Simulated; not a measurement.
# Cs2Ag6Se4, PBE: a self-consistent calculation at fixed positions

Program: an electronic-structure code (development build), plane waves with its own PAW datasets. The cell is strained, with displaced atoms. It was generated, and needn't be a real material.

## Input

Lengths are in Å, energies in eV and positions fractional. Keys for the starting density, mixing and convergence are left out.

```yaml
crystal:
  lattice:
    - [0.069788, 4.520581, 0.055941]
    - [8.539791, -2.128745, -0.005505]
    - [3.559962, -0.050824, -8.47574]
  atoms:
    - { symbol: Cs, position: [0.129259, 0.27812, 0.946673] }
    - { symbol: Cs, position: [0.848025, 0.738202, 0.040283] }
    - { symbol: Ag, position: [0.580396, 0.159492, 0.34276] }
    - { symbol: Ag, position: [0.432824, 0.827573, 0.645285] }
    - { symbol: Se, position: [0.529751, 0.035823, 0.790772] }
    - { symbol: Se, position: [0.476474, 0.936142, 0.247618] }
    - { symbol: Ag, position: [0.046173, 0.111099, 0.586097] }
    - { symbol: Ag, position: [0.938753, 0.899433, 0.376237] }
    - { symbol: Se, position: [0.220694, 0.386884, 0.309215] }
    - { symbol: Se, position: [0.826379, 0.604119, 0.663516] }
    - { symbol: Ag, position: [0.722944, 0.377939, 0.572611] }
    - { symbol: Ag, position: [0.293772, 0.627108, 0.450608] }
kpoints:
  mp_grid: { grid: [4, 3, 2], shift: [0.0, 0.0, 0.0] }
magnetization:
  spin_polarized: false
scf:
  occupations: { method: fermi_dirac }
  lower_state_search: "off"
hamiltonian:
  pseudopotentials: { kind: paw }
  xc: pbe
basis:
  ecutwfc: 420
```

## Result

- Free energy: -78765.5174 eV per cell, -6563.7931 eV per atom (its zero depends on the PAW datasets)
- Energy extrapolated to zero smearing: -78765.5088 eV per cell
- Valence electrons: 196
- k-points at the start of the run: 14
- Spin: not polarised

Electrons near each atom are the smooth valence density's integral over a sphere (radii in Å: Cs 1.40, Ag 1.40, Se 1.40). The spheres may overlap, only waves up to 11 Å⁻¹ are summed, and the values aren't ionic charges.

| Atom | Electrons |
|---|---|
| Cs 1 | 6.70 |
| Cs 2 | 6.70 |
| Ag 3 | 18.05 |
| Ag 4 | 17.94 |
| Se 5 | 14.96 |
| Se 6 | 15.24 |
| Ag 7 | 17.93 |
| Ag 8 | 18.12 |
| Se 9 | 14.89 |
| Se 10 | 15.04 |
| Ag 11 | 18.03 |
| Ag 12 | 18.02 |

Long-wave Fourier components of the smooth valence density, as the integral over the cell of the density times exp(-iG·r), in electrons:

| h k l | d, Å | Re | Im |
|---|---|---|---|
| 0 0 1 | 8.483 | -76.9 | -2.74 |
| 0 1 0 | 7.910 | 24.0 | 2.14 |
| 0 1 1 | 7.373 | -2.40 | -7.49 |
| 0 1 -1 | 4.917 | 9.64 | 3.57 |
| 0 1 2 | 4.536 | -14.6 | 13.6 |
| 1 0 0 | 4.388 | -16.3 | 2.61 |
| 1 -1 0 | 4.301 | -23.0 | 7.14 |
| 0 2 1 | 4.269 | 16.4 | 4.91 |
| 0 0 2 | 4.242 | -12.7 | 1.82 |
| 1 -1 -1 | 4.052 | -7.04 | 4.66 |
| 1 0 1 | 4.037 | -19.4 | 1.34 |
| 0 2 0 | 3.955 | 9.27 | 3.14 |
| 1 0 -1 | 3.772 | 14.7 | -1.90 |
| 0 2 2 | 3.686 | -22.1 | -7.24 |

This state isn't known to be the ground state.
